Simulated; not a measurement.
# Ru2VGa, PBE0: a self-consistent calculation at fixed positions

Program: an electronic-structure code (development build), plane waves with its own PAW datasets. The cell is a known structure type with other elements put in, then strained and with its atoms displaced. It was generated, and needn't be a real material.

## Input

Lengths are in Å, energies in eV and positions fractional. Keys for the starting density, mixing and convergence are left out.

```yaml
crystal:
  lattice:
    - [0.020871, 3.1272, 3.147737]
    - [3.12631, 0.026243, 3.142365]
    - [3.144341, 3.139859, 0.008213]
  atoms:
    - { symbol: Ru, position: [0.217792, 0.31959, 0.332753] }
    - { symbol: Ru, position: [0.698631, 0.682468, 0.812061] }
    - { symbol: V, position: [0.502439, 0.44546, 0.608775] }
    - { symbol: Ga, position: [0.940598, 0.977634, 0.062077] }
kpoints:
  mp_grid: { grid: [3, 3, 3], shift: [0, 0, 0] }
magnetization:
  spin_polarized: false
scf:
  occupations: { method: methfessel_paxton, width: 0.0228 }
hamiltonian:
  pseudopotentials: { kind: paw }
  xc: pbe0
basis:
  ecutwfc: 420
```

## Result

The hybrid ran on the mesh above. Its free energy and density were then corrected to a 5×5×5 mesh, by adding the change that a PBE run showed between the two meshes.

- Free energy: -18454.4755 eV per cell, -4613.6189 eV per atom (its zero depends on the PAW datasets)
- Valence electrons: 58
- k-points at the start of the run: 14
- Spin: not polarised

Electrons near each atom are the smooth valence density's integral over a sphere (radii in Å: Ru 1.40, V 1.40, Ga 1.40). The spheres may overlap, only waves up to 11 Å⁻¹ are summed, and the values aren't ionic charges.

| Atom | Electrons |
|---|---|
| Ru 1 | 15.32 |
| Ru 2 | 15.28 |
| V 3 | 12.28 |
| Ga 4 | 12.37 |

Long-wave Fourier components of the smooth valence density, as the integral over the cell of the density times exp(-iG·r), in electrons:

| h k l | d, Å | Re | Im |
|---|---|---|---|
| 1 1 1 | 3.634 | 12.9 | 2.15 |
| 0 0 1 | 3.621 | 0.68 | 2.73 |
| 1 0 0 | 3.602 | -1.33 | 3.41 |
| 0 1 0 | 3.594 | -8.31 | -1.69 |
| 1 1 0 | 3.141 | -0.98 | 2.83 |
| 0 1 1 | 3.125 | 1.24 | 2.71 |
| 1 0 1 | 3.120 | -3.76 | -1.88 |
| 1 1 2 | 2.222 | 19.1 | -14.0 |
| 2 1 1 | 2.218 | 23.3 | 2.01 |
| 1 2 1 | 2.216 | 20.6 | 0.43 |
| 1 0 -1 | 2.214 | 20.5 | 18.0 |
| 0 1 -1 | 2.209 | 21.0 | 14.6 |
| 1 -1 0 | 2.194 | 25.0 | 2.81 |
| 2 2 1 | 1.897 | -8.81 | 3.62 |

This state isn't known to be the ground state.
